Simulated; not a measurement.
# Sn3Ir3Ho3, a composed functional: a self-consistent calculation at fixed positions

Program: an electronic-structure code (development build), plane waves with its own PAW datasets. The cell is a known structure type with other elements put in, at an estimated volume. It was generated, and needn't be a real material.

## Input

Lengths are in Å, energies in eV and positions fractional. Keys for the starting density, mixing and convergence are left out.

```yaml
crystal:
  lattice:
    - [3.790894, 6.56602, 0.0]
    - [-3.790894, 6.56602, 0.0]
    - [0.0, 0.0, 3.789387]
  atoms:
    - { symbol: Sn, position: [0.73784, 0.26216, 0.5] }
    - { symbol: Sn, position: [0.26216, 0.0, 0.5] }
    - { symbol: Sn, position: [0.0, 0.73784, 0.5] }
    - { symbol: Ir, position: [0.0, 0.0, 0.0] }
    - { symbol: Ho, position: [0.40395, 0.59605, 0.0] }
    - { symbol: Ho, position: [0.59605, 0.0, 0.0] }
    - { symbol: Ho, position: [0.0, 0.40395, 0.0] }
    - { symbol: Ir, position: [0.3333, 0.3334, 0.5] }
    - { symbol: Ir, position: [0.6667, 0.6666, 0.5] }
kpoints:
  mp_grid: { grid: [3, 3, 5], shift: [0.0, 0.0, 0.0] }
magnetization:
  spin_polarized: false
scf:
  occupations: { method: fermi_dirac, width: 0.0347 }
  lower_state_search: "off"
hamiltonian:
  pseudopotentials: { kind: paw }
  xc:
    exchange: { pbe: { weight: 1.0, kappa: 1.114, mu: 0.1463 } }
    correlation: pbesol
basis:
  ecutwfc: 420
```

## Result

- Free energy: -87158.7408 eV per cell, -9684.3045 eV per atom (its zero depends on the PAW datasets)
- Energy extrapolated to zero smearing: -87158.5213 eV per cell
- Valence electrons: 156
- k-points at the start of the run: 12
- Spin: not polarised

Electrons near each atom are the smooth valence density's integral over a sphere (radii in Å: Sn 1.40, Ir 1.40, Ho 1.40). The spheres may overlap, only waves up to 11 Å⁻¹ are summed, and the values aren't ionic charges.

| Atom | Electrons |
|---|---|
| Sn 1 | 12.41 |
| Sn 2 | 12.41 |
| Sn 3 | 12.41 |
| Ir 4 | 16.09 |
| Ho 5 | 19.04 |
| Ho 6 | 19.04 |
| Ho 7 | 19.04 |
| Ir 8 | 15.95 |
| Ir 9 | 15.95 |

Long-wave Fourier components of the smooth valence density, as its integral over the cell times exp(-iG·r), in electrons:

| h k l | d, Å | Re | Im |
|---|---|---|---|
| 0 1 0 | 6.566 | -1.81 | 0.00 |
| 1 0 0 | 6.566 | -1.80 | 0.00 |
| 1 1 0 | 6.566 | -1.80 | 0.00 |
| 1 2 0 | 3.791 | 5.12 | 11.5 |
| 1 -1 0 | 3.791 | 5.12 | 11.5 |
| 2 1 0 | 3.791 | 5.12 | -11.5 |
| 0 0 1 | 3.789 | 5.56 | 0.00 |
| 0 2 0 | 3.283 | 16.1 | 0.00 |
| 2 0 0 | 3.283 | 16.1 | 0.00 |
| 2 2 0 | 3.283 | 16.1 | 0.00 |
| 0 1 1 | 3.282 | 5.03 | 0.00 |
| 0 1 -1 | 3.282 | 5.03 | 0.00 |
| 1 1 1 | 3.282 | 5.01 | 0.00 |
| 1 1 -1 | 3.282 | 5.01 | 0.00 |

This state isn't known to be the ground state.
